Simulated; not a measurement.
# Te2Ni6, LDA with spin-orbit coupling: a self-consistent calculation at fixed positions

Program: an electronic-structure code (development build), plane waves with its own PAW datasets. The cell is a known structure type with other elements put in, at an estimated volume. It was generated, and needn't be a real material.

## Input

Lengths are in Å, energies in eV and positions fractional. Keys for the starting density, mixing and convergence are left out.

```yaml
crystal:
  lattice:
    - [4.846787, 0.0, 0.0]
    - [0.0, 4.846787, 0.0]
    - [0.0, 0.0, 4.846787]
  atoms:
    - { symbol: Te, position: [0.0, 0.0, 0.0] }
    - { symbol: Te, position: [0.5, 0.5, 0.5] }
    - { symbol: Ni, position: [0.25, 0.0, 0.5], spin: 2, spin_axis: [0.70732, -0.07736, -0.70265] }
    - { symbol: Ni, position: [0.5, 0.75, 0.0], spin: 2, spin_axis: [0.70732, -0.07736, -0.70265] }
    - { symbol: Ni, position: [0.75, 0.0, 0.5], spin: 2, spin_axis: [0.70732, -0.07736, -0.70265] }
    - { symbol: Ni, position: [0.5, 0.25, 0.0], spin: 2, spin_axis: [0.70732, -0.07736, -0.70265] }
    - { symbol: Ni, position: [0.0, 0.5, 0.75], spin: 2, spin_axis: [0.70732, -0.07736, -0.70265] }
    - { symbol: Ni, position: [0.0, 0.5, 0.25], spin: 2, spin_axis: [0.70732, -0.07736, -0.70265] }
kpoints:
  mp_grid: { grid: [4, 4, 4], shift: [0.0, 0.0, 0.0] }
magnetization:
  noncollinear: true
  spin_orbit: true
scf:
  occupations: { method: gaussian, width: 0.0216 }
hamiltonian:
  pseudopotentials: { kind: paw_fr }
  xc: lda
basis:
  ecutwfc: 420
```

## Result

- Free energy: -48300.5231 eV per cell, -6037.5654 eV per atom (its zero depends on the PAW datasets)
- Energy extrapolated to zero smearing: -48300.5223 eV per cell
- Valence electrons: 140
- k-points at the start of the run: 36
- Spin: spinor wavefunctions
- Total spin moment of the cell: about (0.4, 0.0, -0.4) μB

Electrons near each atom are the smooth valence density's integral over a sphere (radii in Å: Te 1.40, Ni 1.38). The spheres may overlap, only waves up to 11 Å⁻¹ are summed, and the values aren't ionic charges. The spin moments are the program's own, under a smooth weight round each atom that overlaps its neighbours', so an atom can show some of a neighbour's spin and they needn't add up to the total.

| Atom | Electrons | Spin moment (x, y, z), μB |
|---|---|---|
| Te 1 | 14.29 | 0.00, 0.00, 0.00 |
| Te 2 | 14.29 | 0.00, 0.00, 0.00 |
| Ni 3 | 17.64 | 0.06, -0.01, -0.06 |
| Ni 4 | 17.64 | 0.06, -0.01, -0.06 |
| Ni 5 | 17.64 | 0.06, -0.01, -0.06 |
| Ni 6 | 17.64 | 0.06, -0.01, -0.06 |
| Ni 7 | 17.64 | 0.06, -0.01, -0.06 |
| Ni 8 | 17.64 | 0.06, -0.01, -0.06 |

Long-wave Fourier components of the smooth valence density, as its integral over the cell times exp(-iG·r), in electrons:

| h k l | d, Å | Re | Im |
|---|---|---|---|
| 0 1 1 | 3.427 | -8.21 | 0.00 |
| 0 1 -1 | 3.427 | -8.21 | 0.00 |
| 1 0 1 | 3.427 | -8.21 | 0.00 |
| 1 0 -1 | 3.427 | -8.21 | 0.00 |
| 1 1 0 | 3.427 | -8.21 | 0.00 |
| 1 -1 0 | 3.427 | -8.21 | 0.00 |
| 0 0 2 | 2.423 | 39.4 | 0.00 |
| 0 2 0 | 2.423 | 39.4 | 0.00 |
| 2 0 0 | 2.423 | 39.4 | 0.00 |
| 0 1 2 | 2.167 | 44.7 | 0.00 |
| 0 1 -2 | 2.167 | 44.7 | 0.00 |
| 0 2 1 | 2.167 | -44.7 | 0.00 |
| 0 2 -1 | 2.167 | -44.7 | 0.00 |
| 1 0 2 | 2.167 | -44.7 | 0.00 |

This state isn't known to be the ground state.
